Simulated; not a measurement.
# Ag4Lu, PBE: a self-consistent calculation at fixed positions

Program: an electronic-structure code (development build), plane waves with its own PAW datasets. The cell is strained, with displaced atoms. It was generated, and needn't be a real material.

## Input

Lengths are in Å, energies in eV and positions fractional. Keys for the starting density, mixing and convergence are left out.

```yaml
crystal:
  lattice:
    - [-0.012619, -0.021484, 4.275545]
    - [3.461977, -3.380979, 2.144882]
    - [3.478998, 3.38538, -2.165124]
  atoms:
    - { symbol: Ag, position: [0.376859, 0.804623, 0.602259] }
    - { symbol: Ag, position: [0.235231, 0.3851, 0.795733] }
    - { symbol: Ag, position: [0.592554, 0.199891, 0.401515] }
    - { symbol: Ag, position: [0.819297, 0.607514, 0.210149] }
    - { symbol: Lu, position: [0.994331, 0.0105, 0.003437] }
kpoints:
  mp_grid: { grid: [5, 4, 4], shift: [0.0, 0.0, 0.5] }
magnetization:
  spin_polarized: false
scf:
  occupations: { method: fermi_dirac }
  lower_state_search: "off"
hamiltonian:
  pseudopotentials: { kind: paw }
  xc: pbe
basis:
  ecutwfc: 420
```

## Result

- Free energy: -45095.5914 eV per cell, -9019.1183 eV per atom (its zero depends on the PAW datasets)
- Energy extrapolated to zero smearing: -45095.5600 eV per cell
- Valence electrons: 101
- k-points at the start of the run: 40
- Spin: not polarised

Electrons near each atom are the smooth valence density's integral over a sphere (radii in Å: Ag 1.40, Lu 1.40). The spheres may overlap, only waves up to 11 Å⁻¹ are summed, and the values aren't ionic charges.

| Atom | Electrons |
|---|---|
| Ag 1 | 18.05 |
| Ag 2 | 18.06 |
| Ag 3 | 18.06 |
| Ag 4 | 18.04 |
| Lu 5 | 22.82 |

Long-wave Fourier components of the smooth valence density, as its integral over the cell times exp(-iG·r), in electrons:

| h k l | d, Å | Re | Im |
|---|---|---|---|
| 0 0 1 | 4.840 | 3.66 | -0.31 |
| 0 1 0 | 4.834 | 6.81 | -2.11 |
| 1 0 -1 | 3.650 | 1.93 | 5.64 |
| 1 1 0 | 3.631 | 5.43 | 3.67 |
| 1 1 -1 | 3.628 | 4.71 | -3.61 |
| 1 0 0 | 3.595 | 4.07 | -2.70 |
| 0 1 1 | 3.470 | 7.23 | -0.97 |
| 0 1 -1 | 3.372 | 3.82 | -1.78 |
| 1 0 -2 | 2.515 | 7.58 | 4.25 |
| 1 -1 -1 | 2.502 | 57.4 | 0.76 |
| 1 2 0 | 2.501 | 58.0 | -2.68 |
| 1 1 1 | 2.491 | 4.87 | 2.39 |
| 1 1 -2 | 2.488 | 57.8 | 0.08 |
| 1 2 -1 | 2.481 | 5.65 | -3.31 |

This state isn't known to be the ground state.
